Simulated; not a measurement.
# Sr2CuFO6, a composed functional: a self-consistent calculation at fixed positions

Program: an electronic-structure code (development build), plane waves with its own PAW datasets. The cell is a slab in vacuum. It was generated, and needn't be a real material.

## Input

Lengths are in Å, energies in eV and positions fractional. Keys for the starting density, mixing and convergence are left out.

```yaml
crystal:
  lattice:
    - [5.274595, 0.0, 0.0]
    - [2.613227, -4.872904, 0.0]
    - [0.0, 0.0, 20.52784529]
  atoms:
    - { symbol: Sr, position: [0.717178, 0.704484, 0.41407171] }
    - { symbol: Sr, position: [0.058782, 0.010014, 0.52834416] }
    - { symbol: Cu, position: [0.737668, 0.640155, 0.58592829] }
    - { symbol: F, position: [0.386147, 0.340251, 0.47137484] }
    - { symbol: O, position: [0.199147, 0.22344, 0.42270456] }
    - { symbol: O, position: [0.081687, 0.507589, 0.52049756] }
    - { symbol: O, position: [0.559999, 0.448002, 0.52106014] }
    - { symbol: O, position: [0.694895, 0.146075, 0.41965891] }
    - { symbol: O, position: [0.232322, 0.634189, 0.4223719] }
    - { symbol: O, position: [0.516408, 0.051281, 0.52295225] }
kpoints:
  mp_grid: { grid: [4, 4, 1], shift: [0.0, 0.5, 0.0] }
magnetization:
  spin_polarized: false
scf:
  occupations: { method: fermi_dirac, width: 0.0244 }
  lower_state_search: "off"
hamiltonian:
  pseudopotentials: { kind: paw }
  xc: { exchange: r2scan, correlation: pbe }
efield:
  axis: 3
  dipole_correction: true
basis:
  ecutwfc: 500
```

## Result

- Free energy: -17939.6970 eV per cell, -1793.9697 eV per atom (its zero depends on the PAW datasets)
- Energy extrapolated to zero smearing: -17939.6877 eV per cell
- Valence electrons: 82
- k-points at the start of the run: 8
- Spin: not polarised

Electrons near each atom are the smooth valence density's integral over a sphere (radii in Å: Sr 1.40, Cu 1.40, F 0.96, O 0.95). The spheres may overlap, only waves up to 11 Å⁻¹ are summed, and the values aren't ionic charges.

| Atom | Electrons |
|---|---|
| Sr 1 | 8.00 |
| Sr 2 | 7.99 |
| Cu 3 | 18.13 |
| F 4 | 6.60 |
| O 5 | 5.37 |
| O 6 | 5.46 |
| O 7 | 5.47 |
| O 8 | 5.38 |
| O 9 | 5.39 |
| O 10 | 5.44 |

Long-wave Fourier components of the smooth valence density, as its integral over the cell times exp(-iG·r), in electrons:

| h k l | d, Å | Re | Im |
|---|---|---|---|
| 0 0 1 | 20.528 | -74.6 | -0.97 |
| 0 0 2 | 10.264 | 54.9 | 1.09 |
| 0 0 3 | 6.843 | -29.1 | 0.06 |
| 0 0 4 | 5.132 | 4.44 | -2.27 |
| 0 1 0 | 4.873 | -13.9 | 5.14 |
| 0 1 1 | 4.741 | 5.77 | -6.90 |
| 0 1 -1 | 4.741 | 18.5 | 0.52 |
| 1 0 0 | 4.648 | -6.16 | 11.4 |
| 1 1 0 | 4.629 | -15.1 | -0.76 |
| 1 0 1 | 4.534 | -2.14 | -7.85 |
| 1 0 -1 | 4.534 | 13.6 | -9.64 |
| 1 1 1 | 4.516 | 20.8 | -3.90 |
| 1 1 -1 | 4.516 | 4.67 | 2.97 |
| 0 1 2 | 4.402 | 3.48 | 4.15 |

This state isn't known to be the ground state.
